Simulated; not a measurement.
# Mg2Cu4O6, PBE: a self-consistent calculation at fixed positions

Program: an electronic-structure code (development build), plane waves with its own PAW datasets. The cell is a slab in vacuum. It was generated, and needn't be a real material.

## Input

Lengths are in Å, energies in eV and positions fractional. Keys for the starting density, mixing and convergence are left out.

```yaml
crystal:
  lattice:
    - [3.240128, 0.0, 0.0]
    - [-0.215302, 4.078146, 0.0]
    - [0.0, 0.0, 23.12996678]
  atoms:
    - { symbol: Mg, position: [0.281745, 0.326765, 0.51705155] }
    - { symbol: Mg, position: [0.69884, 0.758326, 0.32459304] }
    - { symbol: Cu, position: [0.80998, 0.796566, 0.47194369] }
    - { symbol: Cu, position: [0.746964, 0.774449, 0.60177846] }
    - { symbol: Cu, position: [0.207747, 0.284629, 0.39157124] }
    - { symbol: Cu, position: [0.114975, 0.300563, 0.66493175] }
    - { symbol: O, position: [0.340271, 0.728225, 0.52105066] }
    - { symbol: O, position: [0.527711, 0.192309, 0.32982452] }
    - { symbol: O, position: [0.745561, 0.254906, 0.46276562] }
    - { symbol: O, position: [0.812856, 0.362073, 0.58993257] }
    - { symbol: O, position: [0.107156, 0.762365, 0.38426362] }
    - { symbol: O, position: [0.025322, 0.764347, 0.67540696] }
kpoints:
  mp_grid: { grid: [6, 5, 1], shift: [0.0, 0.0, 0.0] }
magnetization:
  spin_polarized: false
scf:
  occupations: { method: fermi_dirac }
hamiltonian:
  pseudopotentials: { kind: paw }
  xc: pbe
basis:
  ecutwfc: 420
```

## Result

- Free energy: -33746.2858 eV per cell, -2812.1905 eV per atom (its zero depends on the PAW datasets)
- Energy extrapolated to zero smearing: -33746.1439 eV per cell
- Valence electrons: 132
- k-points at the start of the run: 16
- Spin: not polarised

Electrons near each atom are the smooth valence density's integral over a sphere (radii in Å: Mg 1.40, Cu 1.40, O 0.95). The spheres may overlap, only waves up to 11 Å⁻¹ are summed, and the values aren't ionic charges.

| Atom | Electrons |
|---|---|
| Mg 1 | 10.43 |
| Mg 2 | 9.52 |
| Cu 3 | 18.97 |
| Cu 4 | 19.03 |
| Cu 5 | 18.87 |
| Cu 6 | 18.41 |
| O 7 | 5.77 |
| O 8 | 5.65 |
| O 9 | 5.67 |
| O 10 | 5.67 |
| O 11 | 5.63 |
| O 12 | 5.50 |

Long-wave Fourier components of the smooth valence density, as its integral over the cell times exp(-iG·r), in electrons:

| h k l | d, Å | Re | Im |
|---|---|---|---|
| 0 0 1 | 23.130 | -99.2 | 3.30 |
| 0 0 2 | 11.565 | 28.9 | -1.81 |
| 0 0 3 | 7.710 | 23.0 | -4.38 |
| 0 0 4 | 5.782 | -26.2 | 10.2 |
| 0 0 5 | 4.626 | -2.06 | -10.9 |
| 0 1 0 | 4.078 | -6.18 | 2.55 |
| 0 1 1 | 4.016 | 3.32 | -10.7 |
| 0 1 -1 | 4.016 | 5.70 | 0.52 |
| 0 0 6 | 3.855 | 23.6 | 6.79 |
| 0 1 2 | 3.846 | 6.55 | 16.5 |
| 0 1 -2 | 3.846 | -7.81 | 4.40 |
| 0 1 3 | 3.605 | -17.8 | -15.5 |
| 0 1 -3 | 3.605 | 12.1 | -11.7 |
| 0 1 4 | 3.333 | 18.6 | 9.75 |

This state isn't known to be the ground state.
